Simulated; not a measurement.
# ErNiSb, PBE: a self-consistent calculation at fixed positions

Program: an electronic-structure code (development build), plane waves with its own PAW datasets. The cell matches entry 1524278 of the Crystallography Open Database, at 0.992 times its volume per atom.

## Input

Lengths are in Å, energies in eV and positions fractional. Keys for the starting density, mixing and convergence are left out.

```yaml
crystal:
  lattice:
    - [0.0, 3.12734641, 3.12734641]
    - [3.12734641, 0.0, 3.12734641]
    - [3.12734641, 3.12734641, 0.0]
  atoms:
    - { symbol: Er, position: [0.5, 0.5, 0.5] }
    - { symbol: Ni, position: [0.25, 0.25, 0.25] }
    - { symbol: Sb, position: [0.0, 0.0, 0.0] }
kpoints:
  mp_grid: { grid: [5, 5, 5], shift: [0.0, 0.0, 0.0] }
magnetization:
  spin_polarized: true
scf:
  occupations: { method: fermi_dirac }
hamiltonian:
  pseudopotentials: { kind: paw }
  xc: pbe
basis:
  ecutwfc: 420
```

## Result

- Free energy: -24413.7974 eV per cell, -8137.9325 eV per atom (its zero depends on the PAW datasets)
- Energy extrapolated to zero smearing: -24413.7403 eV per cell
- Valence electrons: 55
- k-points at the start of the run: 63 (the crystal's symmetry wasn't imposed)
- Spin: collinear
- Total spin moment of the cell: about 2.8 μB

Electrons near each atom are the smooth valence density's integral over a sphere (radii in Å: Er 1.40, Ni 1.38, Sb 1.40). The spheres may overlap, only waves up to 11 Å⁻¹ are summed, and the values aren't ionic charges. The spin moments are the program's own, from other spheres that don't overlap.

| Atom | Electrons | Spin moment, μB |
|---|---|---|
| Er 1 | 20.04 | 2.68 |
| Ni 2 | 17.82 | 0.08 |
| Sb 3 | 13.25 | 0.01 |

Long-wave Fourier components of the smooth valence density, as its integral over the cell times exp(-iG·r), in electrons:

| h k l | d, Å | Re | Im |
|---|---|---|---|
| 0 1 0 | 3.611 | -5.89 | -14.8 |
| 1 0 0 | 3.611 | -5.89 | -14.8 |
| 0 0 1 | 3.611 | -5.89 | -14.8 |
| 1 1 1 | 3.611 | -5.89 | 14.8 |
| 0 1 1 | 3.127 | 10.1 | 0.00 |
| 1 0 1 | 3.127 | 10.1 | 0.00 |
| 1 1 0 | 3.127 | 10.1 | 0.00 |
| 0 1 -1 | 2.211 | 29.2 | 0.00 |
| 1 0 -1 | 2.211 | 29.2 | 0.00 |
| 1 1 2 | 2.211 | 29.2 | 0.00 |
| 1 2 1 | 2.211 | 29.2 | 0.00 |
| 1 -1 0 | 2.211 | 29.2 | 0.00 |
| 2 1 1 | 2.211 | 29.2 | 0.00 |
| 0 2 1 | 1.886 | -4.07 | 9.88 |

This state isn't known to be the ground state. An open f shell has many self-consistent states, and a run often ends in a higher one.
